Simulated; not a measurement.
# O4Yb2H2Ru2F6, r2SCAN: a self-consistent calculation at fixed positions

Program: an electronic-structure code (development build), plane waves with its own PAW datasets. The cell is a stack of two films. It was generated, and needn't be a real material.

## Input

Lengths are in Å, energies in eV and positions fractional. Keys for the starting density, mixing and convergence are left out.

```yaml
crystal:
  lattice:
    - [4.642083, -0.02777, 0.087734]
    - [-2.2542, 4.995499, -0.050895]
    - [0.158061, -0.014284, 8.721442]
  atoms:
    - { symbol: O, position: [0.995397, 0.366217, 0.320345] }
    - { symbol: O, position: [0.483982, 0.223944, 0.109633] }
    - { symbol: Yb, position: [0.569208, 0.985615, 0.319463] }
    - { symbol: Yb, position: [0.896733, 0.59744, 0.107616] }
    - { symbol: O, position: [0.009229, 0.847037, 0.317615] }
    - { symbol: O, position: [0.470548, 0.730016, 0.106045] }
    - { symbol: H, position: [0.229961, 0.373775, 0.319683] }
    - { symbol: H, position: [0.256265, 0.204747, 0.107678] }
    - { symbol: Ru, position: [0.105708, 0.103959, 0.495918] }
    - { symbol: Ru, position: [0.411345, 0.732909, 0.742589] }
    - { symbol: F, position: [0.84535, 0.957143, 0.69653] }
    - { symbol: F, position: [0.323504, 0.881725, 0.549848] }
    - { symbol: F, position: [0.420312, 0.05612, 0.871181] }
    - { symbol: F, position: [0.979513, 0.511765, 0.78884] }
    - { symbol: F, position: [0.517098, 0.587496, 0.941645] }
    - { symbol: F, position: [0.41515, 0.423603, 0.619049] }
kpoints:
  mp_grid: { grid: [4, 4, 2], shift: [0.0, 0.5, 0.5] }
magnetization:
  spin_polarized: false
scf:
  occupations: { method: cold, width: 0.1463 }
  lower_state_search: standard
hamiltonian:
  pseudopotentials: { kind: paw }
  xc: r2scan
basis:
  ecutwfc: 500
```

## Result

- Free energy: -46555.1736 eV per cell, -2909.6983 eV per atom (its zero depends on the PAW datasets)
- Energy extrapolated to zero smearing: -46555.2134 eV per cell
- Valence electrons: 148
- k-points at the start of the run: 16
- Spin: not polarised

Electrons near each atom are the smooth valence density's integral over a sphere (radii in Å: O 0.95, Yb 1.40, H 0.66, Ru 1.40, F 0.96). The spheres may overlap, only waves up to 11 Å⁻¹ are summed, and the values aren't ionic charges.

| Atom | Electrons |
|---|---|
| O 1 | 5.77 |
| O 2 | 5.82 |
| Yb 3 | 22.18 |
| Yb 4 | 22.05 |
| O 5 | 5.68 |
| O 6 | 5.57 |
| H 7 | 0.85 |
| H 8 | 0.93 |
| Ru 9 | 15.25 |
| Ru 10 | 15.43 |
| F 11 | 6.76 |
| F 12 | 6.82 |
| F 13 | 6.64 |
| F 14 | 6.72 |
| F 15 | 6.68 |
| F 16 | 6.74 |

Long-wave Fourier components of the smooth valence density, as its integral over the cell times exp(-iG·r), in electrons:

| h k l | d, Å | Re | Im |
|---|---|---|---|
| 0 0 1 | 8.717 | -3.95 | -12.2 |
| 0 1 0 | 4.982 | 11.4 | 22.1 |
| 0 0 2 | 4.358 | -13.9 | -7.21 |
| 0 1 -1 | 4.331 | -28.9 | 22.5 |
| 0 1 1 | 4.320 | -38.9 | 4.61 |
| 1 0 0 | 4.218 | -12.7 | -2.00 |
| 1 -1 0 | 4.194 | -15.6 | 0.11 |
| 1 0 1 | 3.846 | 13.1 | 7.76 |
| 1 -1 1 | 3.832 | -21.2 | -5.47 |
| 1 0 -1 | 3.750 | -22.5 | 23.7 |
| 1 -1 -1 | 3.729 | 4.42 | -31.6 |
| 0 1 -2 | 3.285 | -14.1 | -36.8 |
| 0 1 2 | 3.275 | 5.39 | 13.7 |
| 1 0 2 | 3.081 | 9.16 | -19.9 |

This state isn't known to be the ground state.
